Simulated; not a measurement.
# Sm8As8, PBE: a self-consistent calculation at fixed positions

Program: an electronic-structure code (development build), plane waves with its own PAW datasets. The cell is strained, with displaced atoms. It was generated, and needn't be a real material.

## Input

Lengths are in Å, energies in eV and positions fractional. Keys for the starting density, mixing and convergence are left out.

```yaml
crystal:
  lattice:
    - [-0.016555, 5.793122, 5.798844]
    - [5.789002, -0.02741, 5.809699]
    - [5.780556, 5.795529, -0.018963]
  atoms:
    - { symbol: Sm, position: [0.987625, 0.005913, 0.008736] }
    - { symbol: Sm, position: [0.995138, 0.994214, 0.507289] }
    - { symbol: Sm, position: [0.989313, 0.503541, 0.002076] }
    - { symbol: Sm, position: [0.005676, 0.483315, 0.50447] }
    - { symbol: Sm, position: [0.496727, 0.013035, 0.994794] }
    - { symbol: Sm, position: [0.505584, 0.999656, 0.501139] }
    - { symbol: Sm, position: [0.507405, 0.494498, 0.994115] }
    - { symbol: Sm, position: [0.501388, 0.492688, 0.498897] }
    - { symbol: As, position: [0.251211, 0.242287, 0.247819] }
    - { symbol: As, position: [0.239266, 0.255132, 0.752262] }
    - { symbol: As, position: [0.247801, 0.746505, 0.251717] }
    - { symbol: As, position: [0.255981, 0.769092, 0.74238] }
    - { symbol: As, position: [0.752057, 0.250217, 0.243031] }
    - { symbol: As, position: [0.74878, 0.247412, 0.758378] }
    - { symbol: As, position: [0.749444, 0.750761, 0.257333] }
    - { symbol: As, position: [0.752572, 0.747319, 0.753497] }
kpoints:
  mp_grid: { grid: [3, 3, 3], shift: [0.0, 0.5, 0.5] }
magnetization:
  spin_polarized: false
scf:
  occupations: { method: fermi_dirac }
  lower_state_search: "off"
hamiltonian:
  pseudopotentials: { kind: paw }
  xc: pbe
basis:
  ecutwfc: 420
```

## Result

- Free energy: -104791.5811 eV per cell, -6549.4738 eV per atom (its zero depends on the PAW datasets)
- Energy extrapolated to zero smearing: -104788.4463 eV per cell
- Valence electrons: 248
- k-points at the start of the run: 14
- Spin: not polarised

Electrons near each atom are the smooth valence density's integral over a sphere (radii in Å: Sm 1.40, As 1.40). The spheres may overlap, only waves up to 11 Å⁻¹ are summed, and the values aren't ionic charges.

| Atom | Electrons |
|---|---|
| Sm 1 | 13.75 |
| Sm 2 | 13.71 |
| Sm 3 | 13.71 |
| Sm 4 | 13.73 |
| Sm 5 | 13.72 |
| Sm 6 | 13.73 |
| Sm 7 | 13.72 |
| Sm 8 | 13.69 |
| As 9 | 14.22 |
| As 10 | 14.25 |
| As 11 | 14.18 |
| As 12 | 14.19 |
| As 13 | 14.29 |
| As 14 | 14.29 |
| As 15 | 14.21 |
| As 16 | 14.24 |

Long-wave Fourier components of the smooth valence density, as its integral over the cell times exp(-iG·r), in electrons:

| h k l | d, Å | Re | Im |
|---|---|---|---|
| 0 1 0 | 6.721 | 1.66 | -3.43 |
| 0 0 1 | 6.708 | 0.56 | 1.03 |
| 1 0 0 | 6.704 | 0.69 | 2.92 |
| 1 1 1 | 6.679 | 2.57 | -0.89 |
| 1 1 0 | 5.814 | -0.14 | -1.02 |
| 1 0 1 | 5.808 | 0.00 | 2.60 |
| 0 1 1 | 5.793 | -0.05 | -2.46 |
| 0 1 -1 | 4.120 | -0.29 | -3.25 |
| 1 -1 0 | 4.110 | 0.05 | -0.88 |
| 1 0 -1 | 4.106 | 0.03 | 3.16 |
| 1 2 1 | 4.101 | 0.42 | 3.21 |
| 2 1 1 | 4.098 | -0.01 | -1.74 |
| 1 1 2 | 4.093 | -0.05 | 0.27 |
| 1 -1 1 | 3.510 | -0.64 | -3.01 |

This state isn't known to be the ground state.
